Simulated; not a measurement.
# Mo2C3Er2, PBE: a self-consistent calculation at fixed positions

Program: an electronic-structure code (development build), plane waves with its own PAW datasets. The cell matches entry 1521829 of the Crystallography Open Database, at 1.036 times its volume per atom.

## Input

Lengths are in Å, energies in eV and positions fractional. Keys for the starting density, mixing and convergence are left out.

```yaml
crystal:
  lattice:
    - [5.8487904, 1.6742346, 0.0]
    - [5.8487904, -1.6742346, 0.0]
    - [2.07041817, 0.0, -5.31581628]
  atoms:
    - { symbol: Mo, position: [0.1516, 0.1516, 0.6722], spin: 2.0 }
    - { symbol: Mo, position: [0.8484, 0.8484, 0.3278], spin: -2.0 }
    - { symbol: C, position: [0.0, 0.0, 0.0] }
    - { symbol: Er, position: [0.3896, 0.3896, 0.8278], spin: 3.0 }
    - { symbol: Er, position: [0.6104, 0.6104, 0.1722], spin: -3.0 }
    - { symbol: C, position: [0.7511, 0.7511, 0.7382] }
    - { symbol: C, position: [0.2489, 0.2489, 0.2618] }
kpoints:
  mp_grid: { grid: [6, 6, 4], shift: [0.0, 0.0, 0.0] }
magnetization:
  spin_polarized: true
scf:
  occupations: { method: tetrahedron }
hamiltonian:
  pseudopotentials: { kind: paw }
  xc: pbe
basis:
  ecutwfc: 420
```

## Result

- Free energy: -34841.1025 eV per cell, -4977.3004 eV per atom (its zero depends on the PAW datasets)
- Valence electrons: 84
- k-points at the start of the run: 76 (the crystal's symmetry wasn't imposed)
- Spin: collinear
- Total spin moment of the cell: about 0.0 μB

Electrons near each atom are the smooth valence density's integral over a sphere (radii in Å: Mo 1.40, C 1.06, Er 1.40). The spheres may overlap, only waves up to 11 Å⁻¹ are summed, and the values aren't ionic charges. The spin moments are the program's own, from other spheres that don't overlap.

| Atom | Electrons | Spin moment, μB |
|---|---|---|
| Mo 1 | 12.90 | -0.01 |
| Mo 2 | 12.90 | 0.01 |
| C 3 | 3.87 | 0.00 |
| Er 4 | 20.06 | 2.73 |
| Er 5 | 20.06 | -2.73 |
| C 6 | 3.84 | 0.00 |
| C 7 | 3.84 | 0.00 |

Long-wave Fourier components of the smooth valence density, as its integral over the cell times exp(-iG·r), in electrons:

| h k l | d, Å | Re | Im |
|---|---|---|---|
| 1 1 0 | 5.450 | -4.08 | 0.00 |
| 0 0 1 | 5.316 | 10.0 | 0.00 |
| 1 1 1 | 4.767 | -3.36 | 0.00 |
| 1 1 -1 | 3.260 | 20.7 | 0.00 |
| 0 1 0 | 3.201 | -11.0 | 0.00 |
| 1 0 0 | 3.201 | -11.0 | 0.00 |
| 2 2 1 | 2.887 | -21.8 | 0.00 |
| 0 1 1 | 2.881 | 10.0 | 0.00 |
| 1 0 1 | 2.881 | 10.0 | 0.00 |
| 1 1 2 | 2.827 | -27.3 | 0.00 |
| 2 2 0 | 2.725 | -29.6 | 0.00 |
| 0 0 2 | 2.658 | -24.2 | 0.00 |
| 0 1 -1 | 2.621 | -31.3 | 0.00 |
| 1 0 -1 | 2.621 | -31.3 | 0.00 |

This state isn't known to be the ground state. An open f shell has many self-consistent states, and a run often ends in a higher one.
